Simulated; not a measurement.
# Sn2Na2N, PBE: a self-consistent calculation at fixed positions

Program: an electronic-structure code (development build), plane waves with its own PAW datasets. The cell is a crystal's, with a point defect. It was generated, and needn't be a real material.

## Input

Lengths are in Å, energies in eV and positions fractional. Keys for the starting density, mixing and convergence are left out.

```yaml
crystal:
  lattice:
    - [1.627055, 2.812303, 0.003476]
    - [-1.623045, 2.809988, 0.016731]
    - [-0.043346, 0.038152, 10.526302]
  atoms:
    - { symbol: Sn, position: [0.964958, 0.016145, 0.989878] }
    - { symbol: Sn, position: [0.009292, 0.968079, 0.490011] }
    - { symbol: Na, position: [0.376713, 0.326565, 0.250287] }
    - { symbol: Na, position: [0.559992, 0.65402, 0.768185] }
    - { symbol: "N", position: [0.234696, 0.42457, 0.579961] }
kpoints:
  mp_grid: { grid: [6, 6, 2], shift: [0.5, 0.0, 0.5] }
magnetization:
  spin_polarized: false
scf:
  occupations: { method: fermi_dirac }
  lower_state_search: "off"
hamiltonian:
  pseudopotentials: { kind: paw }
  xc: pbe
basis:
  ecutwfc: 420
```

## Result

- Free energy: -15403.8682 eV per cell, -3080.7736 eV per atom (its zero depends on the PAW datasets)
- Energy extrapolated to zero smearing: -15403.8529 eV per cell
- Valence electrons: 51
- k-points at the start of the run: 36
- Spin: not polarised

Electrons near each atom are the smooth valence density's integral over a sphere (radii in Å: Sn 1.40, Na 1.40, N 1.02). The spheres may overlap, only waves up to 11 Å⁻¹ are summed, and the values aren't ionic charges.

| Atom | Electrons |
|---|---|
| Sn 1 | 12.25 |
| Sn 2 | 12.87 |
| Na 3 | 8.35 |
| Na 4 | 8.40 |
| N 5 | 5.02 |

Long-wave Fourier components of the smooth valence density, as its integral over the cell times exp(-iG·r), in electrons:

| h k l | d, Å | Re | Im |
|---|---|---|---|
| 0 0 1 | 10.526 | -3.25 | 2.30 |
| 0 0 2 | 5.263 | 9.44 | 0.95 |
| 0 0 3 | 3.509 | -2.45 | 4.17 |
| 1 0 0 | 2.816 | 4.93 | -4.21 |
| 0 1 0 | 2.812 | 5.59 | -1.25 |
| 1 1 0 | 2.811 | 13.1 | 4.70 |
| 0 1 1 | 2.724 | -7.82 | -2.41 |
| 1 0 -1 | 2.722 | 4.18 | 6.40 |
| 1 1 1 | 2.721 | 12.6 | -0.93 |
| 1 0 1 | 2.717 | -6.53 | 3.83 |
| 1 1 -1 | 2.711 | -9.29 | -5.60 |
| 0 1 -1 | 2.709 | 12.2 | 1.84 |
| 0 0 4 | 2.631 | 24.1 | -1.91 |
| 0 1 2 | 2.491 | 15.8 | 3.67 |

This state isn't known to be the ground state.
